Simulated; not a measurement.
# Sr2PdGa3, a composed functional: a self-consistent calculation at fixed positions

Program: an electronic-structure code (development build), plane waves with its own PAW datasets. The cell is a known structure type with other elements put in, then strained and with its atoms displaced. It was generated, and needn't be a real material.

## Input

Lengths are in Å, energies in eV and positions fractional. Keys for the starting density, mixing and convergence are left out.

```yaml
crystal:
  lattice:
    - [-0.095905, 3.8247, 0.01355]
    - [4.351638, -0.107433, 0.037833]
    - [2.066685, 1.834088, -7.247159]
  atoms:
    - { symbol: Sr, position: [0.360361, 0.389406, 0.268148] }
    - { symbol: Sr, position: [0.640352, 0.669529, 0.65925] }
    - { symbol: Pd, position: [0.966193, 0.016636, 0.979868] }
    - { symbol: Ga, position: [0.970071, 0.525068, 0.985921] }
    - { symbol: Ga, position: [0.152847, 0.106171, 0.712823] }
    - { symbol: Ga, position: [0.821437, 0.861042, 0.303945] }
kpoints:
  mp_grid: { grid: [5, 4, 3], shift: [0.0, 0.0, 0.5] }
magnetization:
  spin_polarized: false
scf:
  occupations: { method: fermi_dirac }
  lower_state_search: "off"
hamiltonian:
  pseudopotentials: { kind: paw }
  xc:
    exchange: { pbe: { weight: 1.0, kappa: 1.197, mu: 0.1523 } }
    correlation: pbe
basis:
  ecutwfc: 420
```

## Result

- Free energy: -25191.4184 eV per cell, -4198.5697 eV per atom (its zero depends on the PAW datasets)
- Energy extrapolated to zero smearing: -25191.3526 eV per cell
- Valence electrons: 77
- k-points at the start of the run: 31
- Spin: not polarised

Electrons near each atom are the smooth valence density's integral over a sphere (radii in Å: Sr 1.40, Pd 1.40, Ga 1.40). The spheres may overlap, only waves up to 11 Å⁻¹ are summed, and the values aren't ionic charges.

| Atom | Electrons |
|---|---|
| Sr 1 | 8.27 |
| Sr 2 | 8.33 |
| Pd 3 | 18.19 |
| Ga 4 | 12.82 |
| Ga 5 | 12.98 |
| Ga 6 | 12.30 |

Long-wave Fourier components of the smooth valence density, as its integral over the cell times exp(-iG·r), in electrons:

| h k l | d, Å | Re | Im |
|---|---|---|---|
| 0 0 1 | 7.272 | 16.1 | 2.20 |
| 0 1 0 | 4.185 | 10.9 | 3.22 |
| 0 1 1 | 4.145 | 6.98 | 1.27 |
| 1 0 0 | 3.703 | 25.7 | 5.58 |
| 1 0 1 | 3.689 | 30.3 | 6.22 |
| 0 0 2 | 3.636 | -1.81 | 3.07 |
| 0 1 -1 | 3.265 | -4.70 | -6.99 |
| 0 1 2 | 3.209 | -6.22 | 4.34 |
| 1 0 -1 | 3.012 | 11.7 | -2.44 |
| 1 0 2 | 2.990 | 10.8 | 12.8 |
| 1 -1 0 | 2.944 | 28.5 | 1.71 |
| 1 1 1 | 2.802 | 27.6 | 4.15 |
| 1 -1 1 | 2.734 | -0.90 | -0.04 |
| 1 -1 -1 | 2.723 | -9.60 | -0.36 |

This state isn't known to be the ground state.
